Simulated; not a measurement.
# Te4Au2Cl2, r2SCAN: a self-consistent calculation at fixed positions

Program: an electronic-structure code (development build), plane waves with its own PAW datasets. The cell is strained, with displaced atoms. It was generated, and needn't be a real material.

## Input

Lengths are in Å, energies in eV and positions fractional. Keys for the starting density, mixing and convergence are left out.

```yaml
crystal:
  lattice:
    - [3.888815, 0.004032, 0.033194]
    - [1.938456, -5.79831, 0.029675]
    - [-0.072441, 0.019336, -8.657757]
  atoms:
    - { symbol: Te, position: [0.688323, 0.759675, 0.943596] }
    - { symbol: Te, position: [0.410902, 0.209287, 0.445231] }
    - { symbol: Te, position: [0.391003, 0.199155, 0.053543] }
    - { symbol: Te, position: [0.539654, 0.800875, 0.574712] }
    - { symbol: Au, position: [0.050363, 0.819386, 0.737668] }
    - { symbol: Au, position: [0.893607, 0.185953, 0.242128] }
    - { symbol: Cl, position: [0.829111, 0.347867, 0.800045] }
    - { symbol: Cl, position: [0.214876, 0.651588, 0.276298] }
kpoints:
  mp_grid: { grid: [5, 3, 2], shift: [0.5, 0.0, 0.5] }
magnetization:
  spin_polarized: false
scf:
  occupations: { method: fermi_dirac }
  lower_state_search: "off"
hamiltonian:
  pseudopotentials: { kind: paw }
  xc: r2scan
basis:
  ecutwfc: 500
```

## Result

- Free energy: -56473.2358 eV per cell, -7059.1545 eV per atom (its zero depends on the PAW datasets)
- Energy extrapolated to zero smearing: -56473.2196 eV per cell
- Valence electrons: 116
- k-points at the start of the run: 15
- Spin: not polarised

Electrons near each atom are the smooth valence density's integral over a sphere (radii in Å: Te 1.40, Au 1.40, Cl 1.28). The spheres may overlap, only waves up to 11 Å⁻¹ are summed, and the values aren't ionic charges.

| Atom | Electrons |
|---|---|
| Te 1 | 14.22 |
| Te 2 | 14.19 |
| Te 3 | 14.22 |
| Te 4 | 14.42 |
| Au 5 | 18.37 |
| Au 6 | 18.12 |
| Cl 7 | 6.24 |
| Cl 8 | 6.19 |

Long-wave Fourier components of the smooth valence density, as its integral over the cell times exp(-iG·r), in electrons:

| h k l | d, Å | Re | Im |
|---|---|---|---|
| 0 0 1 | 8.657 | 1.15 | 1.63 |
| 0 1 0 | 5.800 | 19.2 | 0.18 |
| 0 1 -1 | 4.829 | 34.7 | -2.85 |
| 0 1 1 | 4.809 | -40.1 | -2.31 |
| 0 0 2 | 4.328 | -3.66 | -0.88 |
| 1 0 0 | 3.689 | -5.63 | 3.86 |
| 1 1 0 | 3.684 | -7.10 | 3.40 |
| 0 1 -2 | 3.477 | -2.25 | 4.15 |
| 0 1 2 | 3.462 | 3.69 | -8.17 |
| 1 0 -1 | 3.412 | 9.72 | 5.35 |
| 1 1 -1 | 3.412 | -5.48 | 4.57 |
| 1 0 1 | 3.376 | 2.11 | 10.8 |
| 1 1 1 | 3.369 | -5.09 | -3.44 |
| 0 2 0 | 2.900 | -49.0 | -2.83 |

This state isn't known to be the ground state.
